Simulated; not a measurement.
# Ir6In5B2, PBE: a self-consistent calculation at fixed positions

Program: an electronic-structure code (development build), plane waves with its own PAW datasets. The cell is a known structure type with other elements put in, then strained and with its atoms displaced. It was generated, and needn't be a real material.

## Input

Lengths are in Å, energies in eV and positions fractional. Keys for the starting density, mixing and convergence are left out.

```yaml
crystal:
  lattice:
    - [6.588606, -0.069201, 0.056752]
    - [-3.354232, 5.731744, -0.030804]
    - [0.048159, -0.002379, 5.736766]
  atoms:
    - { symbol: Ir, position: [0.245747, 0.961113, 0.242486] }
    - { symbol: Ir, position: [0.742664, 0.745338, 0.732252] }
    - { symbol: Ir, position: [0.993007, 0.243788, 0.264582] }
    - { symbol: Ir, position: [0.259256, 0.990825, 0.705785] }
    - { symbol: Ir, position: [0.74491, 0.770982, 0.259807] }
    - { symbol: Ir, position: [0.022385, 0.242021, 0.763479] }
    - { symbol: In, position: [0.344326, 0.672493, 0.491483] }
    - { symbol: In, position: [0.653167, 0.33875, 0.497984] }
    - { symbol: In, position: [0.981581, 0.592722, 0.014973] }
    - { symbol: In, position: [0.618846, 0.999867, 0.011978] }
    - { symbol: In, position: [0.407022, 0.436973, 0.976435] }
    - { symbol: B, position: [0.959637, 0.987229, 0.019983] }
    - { symbol: B, position: [0.02215, 0.998612, 0.492482] }
kpoints:
  mp_grid: { grid: [3, 3, 3], shift: [0.0, 0.5, 0.0] }
magnetization:
  spin_polarized: false
scf:
  occupations: { method: methfessel_paxton, width: 0.0135 }
  lower_state_search: "off"
hamiltonian:
  pseudopotentials: { kind: paw }
  xc: pbe
basis:
  ecutwfc: 420
```

## Result

- Free energy: -99912.5388 eV per cell, -7685.5799 eV per atom (its zero depends on the PAW datasets)
- Energy extrapolated to zero smearing: -99912.5388 eV per cell
- Valence electrons: 173
- k-points at the start of the run: 14
- Spin: not polarised

Electrons near each atom are the smooth valence density's integral over a sphere (radii in Å: Ir 1.40, In 1.40, B 1.15). The spheres may overlap, only waves up to 11 Å⁻¹ are summed, and the values aren't ionic charges.

| Atom | Electrons |
|---|---|
| Ir 1 | 16.18 |
| Ir 2 | 16.25 |
| Ir 3 | 16.21 |
| Ir 4 | 16.12 |
| Ir 5 | 16.49 |
| Ir 6 | 16.21 |
| In 7 | 11.60 |
| In 8 | 11.47 |
| In 9 | 11.69 |
| In 10 | 11.90 |
| In 11 | 11.74 |
| B 12 | 3.47 |
| B 13 | 3.44 |

Long-wave Fourier components of the smooth valence density, as its integral over the cell times exp(-iG·r), in electrons:

| h k l | d, Å | Re | Im |
|---|---|---|---|
| 1 -1 0 | 5.755 | 16.4 | 4.90 |
| 0 0 1 | 5.736 | 4.73 | -1.96 |
| 0 1 0 | 5.696 | 17.0 | 6.65 |
| 1 0 0 | 5.651 | 13.4 | 1.38 |
| 1 -1 1 | 4.094 | 3.37 | 12.2 |
| 1 0 1 | 4.055 | 8.38 | 0.80 |
| 0 1 -1 | 4.043 | -4.28 | 2.56 |
| 0 1 1 | 4.041 | 3.08 | -4.06 |
| 1 -1 -1 | 4.032 | -0.32 | -0.72 |
| 1 0 -1 | 3.997 | 2.47 | 6.41 |
| 1 -2 0 | 3.320 | -17.6 | -22.5 |
| 2 -1 0 | 3.293 | -13.1 | 27.8 |
| 1 1 0 | 3.260 | -8.28 | -26.5 |
| 1 -2 1 | 2.885 | -24.9 | 15.0 |

This state isn't known to be the ground state.
